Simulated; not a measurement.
# Ti2Sb2, r2SCAN with spin-orbit coupling: a self-consistent calculation at fixed positions

Program: an electronic-structure code (development build), plane waves with its own PAW datasets. The cell is strained, with displaced atoms. It was generated, and needn't be a real material.

## Input

Lengths are in Å, energies in eV and positions fractional. Keys for the starting density, mixing and convergence are left out.

```yaml
crystal:
  lattice:
    - [2.070544, 3.589382, 0.008653]
    - [-2.091404, 3.601426, 0.015877]
    - [-0.011063, 0.021688, 6.362387]
  atoms:
    - { symbol: Ti, position: [0.050437, 0.962373, 0.001625] }
    - { symbol: Ti, position: [0.022325, 0.997105, 0.537864] }
    - { symbol: Sb, position: [0.330571, 0.299536, 0.256921] }
    - { symbol: Sb, position: [0.672867, 0.671136, 0.742343] }
kpoints:
  mp_grid: { grid: [5, 5, 3], shift: [0.5, 0.0, 0.5] }
magnetization:
  noncollinear: true
  spin_orbit: true
scf:
  occupations: { method: cold, width: 0.0219 }
hamiltonian:
  pseudopotentials: { kind: paw_fr }
  xc: r2scan
basis:
  ecutwfc: 500
```

## Result

- Free energy: -17985.6433 eV per cell, -4496.4108 eV per atom (its zero depends on the PAW datasets)
- Energy extrapolated to zero smearing: -17985.6433 eV per cell
- Valence electrons: 54
- k-points at the start of the run: 38
- Spin: spinor wavefunctions, with every site's spin moment under 0.01 μB

Electrons near each atom are the smooth valence density's integral over a sphere (radii in Å: Ti 1.40, Sb 1.40). The spheres may overlap, only waves up to 11 Å⁻¹ are summed, and the values aren't ionic charges.

| Atom | Electrons |
|---|---|
| Ti 1 | 10.67 |
| Ti 2 | 10.76 |
| Sb 3 | 13.23 |
| Sb 4 | 13.35 |

Long-wave Fourier components of the smooth valence density, as its integral over the cell times exp(-iG·r), in electrons:

| h k l | d, Å | Re | Im |
|---|---|---|---|
| 0 0 1 | 6.362 | -0.91 | 2.37 |
| 0 1 0 | 3.611 | 8.32 | 1.37 |
| 1 1 0 | 3.595 | 3.74 | -2.75 |
| 1 0 0 | 3.593 | 6.31 | -3.64 |
| 0 0 2 | 3.181 | -4.57 | -3.71 |
| 0 1 1 | 3.149 | -16.6 | 1.82 |
| 1 1 1 | 3.139 | 15.3 | 3.28 |
| 0 1 -1 | 3.132 | 17.2 | 1.44 |
| 1 0 1 | 3.129 | -15.6 | 0.52 |
| 1 0 -1 | 3.128 | 16.2 | -3.26 |
| 1 1 -1 | 3.121 | -13.8 | -2.53 |
| 0 1 2 | 2.395 | 17.7 | -0.68 |
| 1 1 2 | 2.390 | 18.4 | -3.22 |
| 1 0 2 | 2.382 | 18.0 | -5.37 |

This state isn't known to be the ground state.
